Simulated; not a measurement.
# Pd5Gd2, PBEsol: a self-consistent calculation at fixed positions

Program: an electronic-structure code (development build), plane waves with its own PAW datasets. The cell is a crystal's, with a point defect. It was generated, and needn't be a real material.

## Input

Lengths are in Å, energies in eV and positions fractional. Keys for the starting density, mixing and convergence are left out.

```yaml
crystal:
  lattice:
    - [8.346767, 0.004015, -0.001616]
    - [0.002008, 4.173526, 0.001382]
    - [-0.000808, 0.001382, 4.17134]
  atoms:
    - { symbol: Pd, position: [0.985316, 0.517236, 0.464637] }
    - { symbol: Pd, position: [0.242419, 0.983377, 0.544335] }
    - { symbol: Pd, position: [0.770602, 0.982909, 0.505219] }
    - { symbol: Pd, position: [0.241382, 0.427062, 0.985098] }
    - { symbol: Pd, position: [0.722457, 0.496231, 0.98974] }
    - { symbol: Gd, position: [0.953128, 0.982748, 0.00423] }
    - { symbol: Gd, position: [0.494381, 0.966472, 0.954641] }
kpoints:
  mp_grid: { grid: [2, 4, 4], shift: [0.0, 0.0, 0.5] }
magnetization:
  spin_polarized: false
scf:
  occupations: { method: fermi_dirac, width: 0.063 }
  lower_state_search: "off"
hamiltonian:
  pseudopotentials: { kind: paw }
  xc: pbesol
basis:
  ecutwfc: 420
```

## Result

- Free energy: -52977.4436 eV per cell, -7568.2062 eV per atom (its zero depends on the PAW datasets)
- Energy extrapolated to zero smearing: -52976.9255 eV per cell
- Valence electrons: 126
- k-points at the start of the run: 16
- Spin: not polarised

Electrons near each atom are the smooth valence density's integral over a sphere (radii in Å: Pd 1.40, Gd 1.40). The spheres may overlap, only waves up to 11 Å⁻¹ are summed, and the values aren't ionic charges.

| Atom | Electrons |
|---|---|
| Pd 1 | 17.27 |
| Pd 2 | 17.19 |
| Pd 3 | 17.40 |
| Pd 4 | 17.17 |
| Pd 5 | 17.27 |
| Gd 6 | 16.10 |
| Gd 7 | 15.90 |

Long-wave Fourier components of the smooth valence density, as its integral over the cell times exp(-iG·r), in electrons:

| h k l | d, Å | Re | Im |
|---|---|---|---|
| 1 0 0 | 8.347 | 17.2 | 5.40 |
| 0 1 0 | 4.173 | 13.1 | 2.08 |
| 2 0 0 | 4.173 | -17.5 | 6.85 |
| 0 0 1 | 4.171 | 12.4 | 6.86 |
| 1 1 0 | 3.734 | -15.7 | 0.77 |
| 1 0 -1 | 3.732 | -21.2 | 8.01 |
| 1 -1 0 | 3.732 | -3.40 | 0.43 |
| 1 0 1 | 3.731 | -12.8 | -5.20 |
| 2 1 0 | 2.953 | 4.21 | 18.5 |
| 0 1 1 | 2.951 | -13.0 | 1.25 |
| 2 0 -1 | 2.951 | 6.46 | 2.49 |
| 2 0 1 | 2.950 | 8.41 | -7.77 |
| 2 -1 0 | 2.950 | 7.87 | 3.99 |
| 0 1 -1 | 2.949 | -12.6 | -12.7 |

This state isn't known to be the ground state.
